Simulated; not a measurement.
# KTbS2, a composed functional: a self-consistent calculation at fixed positions

Program: an electronic-structure code (development build), plane waves with its own PAW datasets. The cell is strained, with displaced atoms. It was generated, and needn't be a real material.

## Input

Lengths are in Å, energies in eV and positions fractional. Keys for the starting density, mixing and convergence are left out.

```yaml
crystal:
  lattice:
    - [4.078996, -0.012486, 0.001277]
    - [-2.050311, 3.529109, -0.00098]
    - [-2.040804, 1.179822, 7.349894]
  atoms:
    - { symbol: K, position: [0.978752, 0.995604, 0.995186], spin: 0.0 }
    - { symbol: Tb, position: [0.497249, 0.496257, 0.500751], spin: 6.0 }
    - { symbol: S, position: [0.238543, 0.771609, 0.700883], spin: 0.0 }
    - { symbol: S, position: [0.720696, 0.214964, 0.298044], spin: 0.0 }
kpoints:
  mp_grid: { grid: [5, 5, 3], shift: [0, 0, 0] }
magnetization:
  spin_polarized: true
scf:
  occupations: { method: fermi_dirac }
hamiltonian:
  pseudopotentials: { kind: paw }
  xc:
    exchange: pbe
    correlation: pbe
    exx: { coeff: 0.196, omega: 0.111 }
basis:
  ecutwfc: 420
```

## Result

- Free energy: -13296.5307 eV per cell, -3324.1327 eV per atom (its zero depends on the PAW datasets)
- Energy extrapolated to zero smearing: -13296.5307 eV per cell
- Valence electrons: 40
- k-points at the start of the run: 38
- Spin: collinear
- Total spin moment of the cell: about 6.0 μB

Electrons near each atom are the smooth valence density's integral over a sphere (radii in Å: K 1.40, Tb 1.40, S 1.32). The spheres may overlap, only waves up to 11 Å⁻¹ are summed, and the values aren't ionic charges. The spin moments are the program's own, from other spheres that don't overlap.

| Atom | Electrons | Spin moment, μB |
|---|---|---|
| K 1 | 7.85 | 0.00 |
| Tb 2 | 16.61 | 5.97 |
| S 3 | 5.42 | -0.02 |
| S 4 | 5.41 | -0.02 |

Long-wave Fourier components of the smooth valence density, as its integral over the cell times exp(-iG·r), in electrons:

| h k l | d, Å | Re | Im |
|---|---|---|---|
| 0 0 1 | 7.351 | -12.3 | 0.30 |
| 0 0 2 | 3.675 | 13.1 | 0.19 |
| 1 -1 -1 | 3.494 | -5.73 | 0.56 |
| 0 1 0 | 3.479 | -5.73 | -0.09 |
| 1 0 0 | 3.477 | -7.38 | 0.49 |
| 1 -1 0 | 3.371 | 11.5 | -0.05 |
| 0 1 1 | 3.356 | 11.5 | 0.26 |
| 1 0 -1 | 3.353 | 11.9 | 0.08 |
| 1 -1 -2 | 2.978 | 21.1 | 0.65 |
| 0 1 -1 | 2.969 | 21.1 | 0.49 |
| 1 0 1 | 2.968 | 21.5 | 1.64 |
| 1 -1 1 | 2.761 | -4.21 | 0.93 |
| 0 1 2 | 2.752 | -4.16 | 0.35 |
| 1 0 -2 | 2.751 | -3.27 | 0.41 |

This state isn't known to be the ground state. An open f shell has many self-consistent states, and a run often ends in a higher one.
